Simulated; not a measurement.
# Ca2Zn4Sn2O6Ge2, r2SCAN: a self-consistent calculation at fixed positions

Program: an electronic-structure code (development build), plane waves with its own PAW datasets. The cell is a stack of two films. It was generated, and needn't be a real material.

## Input

Lengths are in Å, energies in eV and positions fractional. Keys for the starting density, mixing and convergence are left out.

```yaml
crystal:
  lattice:
    - [4.731169, 0.00724, 0.02188]
    - [-2.372413, -4.427728, -0.106522]
    - [0.05406, 0.250331, 11.428702]
  atoms:
    - { symbol: Ca, position: [0.696219, 0.312053, 0.513272] }
    - { symbol: Ca, position: [0.715991, 0.313671, 0.216016] }
    - { symbol: Zn, position: [0.391013, 0.662164, 0.398736] }
    - { symbol: Zn, position: [0.037864, 0.978011, 0.11302] }
    - { symbol: Sn, position: [0.385575, 0.673011, 0.077665] }
    - { symbol: Sn, position: [0.044891, 0.99415, 0.350962] }
    - { symbol: O, position: [0.932262, 0.716425, 0.786238] }
    - { symbol: O, position: [0.394971, 0.801313, 0.624347] }
    - { symbol: O, position: [0.428334, 0.676935, 0.86615] }
    - { symbol: O, position: [0.827862, 0.264896, 0.796958] }
    - { symbol: O, position: [0.36752, 0.171967, 0.958639] }
    - { symbol: O, position: [0.336306, 0.319863, 0.702705] }
    - { symbol: Zn, position: [0.876543, 0.013352, 0.92693] }
    - { symbol: Zn, position: [0.870633, 0.973349, 0.652764] }
    - { symbol: Ge, position: [0.612603, 0.441527, 0.848051] }
    - { symbol: Ge, position: [0.149715, 0.548024, 0.734516] }
kpoints:
  mp_grid: { grid: [4, 4, 2], shift: [0.5, 0.5, 0.5] }
magnetization:
  spin_polarized: false
scf:
  occupations: { method: fermi_dirac }
  lower_state_search: "off"
hamiltonian:
  pseudopotentials: { kind: paw }
  xc: r2scan
basis:
  ecutwfc: 500
```

## Result

- Free energy: -41037.0822 eV per cell, -2564.8176 eV per atom (its zero depends on the PAW datasets)
- Energy extrapolated to zero smearing: -41037.0226 eV per cell
- Valence electrons: 160
- k-points at the start of the run: 16
- Spin: not polarised

Electrons near each atom are the smooth valence density's integral over a sphere (radii in Å: Ca 1.40, Zn 1.40, Sn 1.40, O 0.95, Ge 1.40). The spheres may overlap, only waves up to 11 Å⁻¹ are summed, and the values aren't ionic charges.

| Atom | Electrons |
|---|---|
| Ca 1 | 8.43 |
| Ca 2 | 8.48 |
| Zn 3 | 11.12 |
| Zn 4 | 11.47 |
| Sn 5 | 12.23 |
| Sn 6 | 12.32 |
| O 7 | 6.08 |
| O 8 | 5.70 |
| O 9 | 5.88 |
| O 10 | 6.05 |
| O 11 | 5.69 |
| O 12 | 5.83 |
| Zn 13 | 11.57 |
| Zn 14 | 11.43 |
| Ge 15 | 15.51 |
| Ge 16 | 15.78 |

Long-wave Fourier components of the smooth valence density, as its integral over the cell times exp(-iG·r), in electrons:

| h k l | d, Å | Re | Im |
|---|---|---|---|
| 0 0 1 | 11.420 | 12.9 | 26.2 |
| 0 0 2 | 5.710 | -14.7 | 9.09 |
| 0 1 0 | 4.421 | 1.29 | 6.51 |
| 0 1 -1 | 4.184 | -1.00 | 16.3 |
| 1 -1 0 | 4.176 | 13.8 | 13.8 |
| 1 0 0 | 4.167 | 4.21 | 0.27 |
| 0 1 1 | 4.064 | 3.77 | -18.0 |
| 1 -1 1 | 3.959 | 5.39 | -6.22 |
| 1 0 -1 | 3.930 | 5.98 | 0.85 |
| 1 0 1 | 3.899 | -8.56 | 1.56 |
| 1 -1 -1 | 3.886 | 16.6 | 0.22 |
| 0 0 3 | 3.807 | 1.57 | -18.8 |
| 0 1 -2 | 3.572 | 11.9 | 13.3 |
| 0 1 2 | 3.424 | 18.7 | -7.30 |

This state isn't known to be the ground state.
